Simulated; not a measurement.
# Hg4Sr4Ca4, r2SCAN: a self-consistent calculation at fixed positions

Program: an electronic-structure code (development build), plane waves with its own PAW datasets. The cell is a known structure type with other elements put in, at an estimated volume, with no exact symmetry. It was generated, and needn't be a real material.

## Input

Lengths are in Å, energies in eV and positions fractional. Keys for the starting density, mixing and convergence are left out.

```yaml
crystal:
  lattice:
    - [8.30976263, -0.00502669, 0.00070885]
    - [-0.00306597, 5.04816816, -0.02585244]
    - [0.000812, -0.04852666, 9.45596622]
  atoms:
    - { symbol: Hg, position: [0.261616, 0.272746, 0.389023] }
    - { symbol: Hg, position: [0.229417, 0.762238, 0.872922] }
    - { symbol: Hg, position: [0.781228, 0.230775, 0.103267] }
    - { symbol: Hg, position: [0.737991, 0.751862, 0.593997] }
    - { symbol: Sr, position: [0.031066, 0.226857, 0.678138] }
    - { symbol: Sr, position: [0.463522, 0.747259, 0.171581] }
    - { symbol: Sr, position: [0.545528, 0.295268, 0.818805] }
    - { symbol: Sr, position: [0.959946, 0.745514, 0.326793] }
    - { symbol: Ca, position: [0.15238, 0.252131, 0.047614] }
    - { symbol: Ca, position: [0.336891, 0.74038, 0.567924] }
    - { symbol: Ca, position: [0.643459, 0.244209, 0.4181] }
    - { symbol: Ca, position: [0.838756, 0.75906, 0.912854] }
kpoints:
  mp_grid: { grid: [2, 4, 2], shift: [0.0, 0.0, 0.0] }
magnetization:
  spin_polarized: false
scf:
  occupations: { method: fermi_dirac }
  lower_state_search: "off"
hamiltonian:
  pseudopotentials: { kind: paw }
  xc: r2scan
basis:
  ecutwfc: 500
```

## Result

- Free energy: -76823.3937 eV per cell, -6401.9495 eV per atom (its zero depends on the PAW datasets)
- Energy extrapolated to zero smearing: -76823.1968 eV per cell
- Valence electrons: 160
- k-points at the start of the run: 12
- Spin: not polarised

Electrons near each atom are the smooth valence density's integral over a sphere (radii in Å: Hg 1.40, Sr 1.40, Ca 1.40). The spheres may overlap, only waves up to 11 Å⁻¹ are summed, and the values aren't ionic charges.

| Atom | Electrons |
|---|---|
| Hg 1 | 18.65 |
| Hg 2 | 18.68 |
| Hg 3 | 18.66 |
| Hg 4 | 18.67 |
| Sr 5 | 8.00 |
| Sr 6 | 7.98 |
| Sr 7 | 7.99 |
| Sr 8 | 7.99 |
| Ca 9 | 8.41 |
| Ca 10 | 8.42 |
| Ca 11 | 8.41 |
| Ca 12 | 8.42 |

Long-wave Fourier components of the smooth valence density, as its integral over the cell times exp(-iG·r), in electrons:

| h k l | d, Å | Re | Im |
|---|---|---|---|
| 0 0 1 | 9.456 | -1.77 | 2.25 |
| 1 0 0 | 8.310 | 3.14 | 0.41 |
| 1 0 1 | 6.242 | 11.5 | 2.01 |
| 1 0 -1 | 6.241 | 7.62 | -0.76 |
| 0 1 0 | 5.048 | -0.01 | 0.57 |
| 0 0 2 | 4.728 | 15.1 | 4.57 |
| 0 1 -1 | 4.472 | 32.7 | -4.14 |
| 0 1 1 | 4.434 | -26.0 | -2.78 |
| 1 -1 0 | 4.317 | 3.66 | 4.47 |
| 1 1 0 | 4.312 | 3.30 | 2.34 |
| 2 0 0 | 4.155 | -48.2 | 1.06 |
| 1 0 2 | 4.110 | 37.7 | 3.83 |
| 1 0 -2 | 4.109 | -36.6 | 4.34 |
| 1 -1 1 | 3.940 | -23.2 | 1.52 |

This state isn't known to be the ground state.
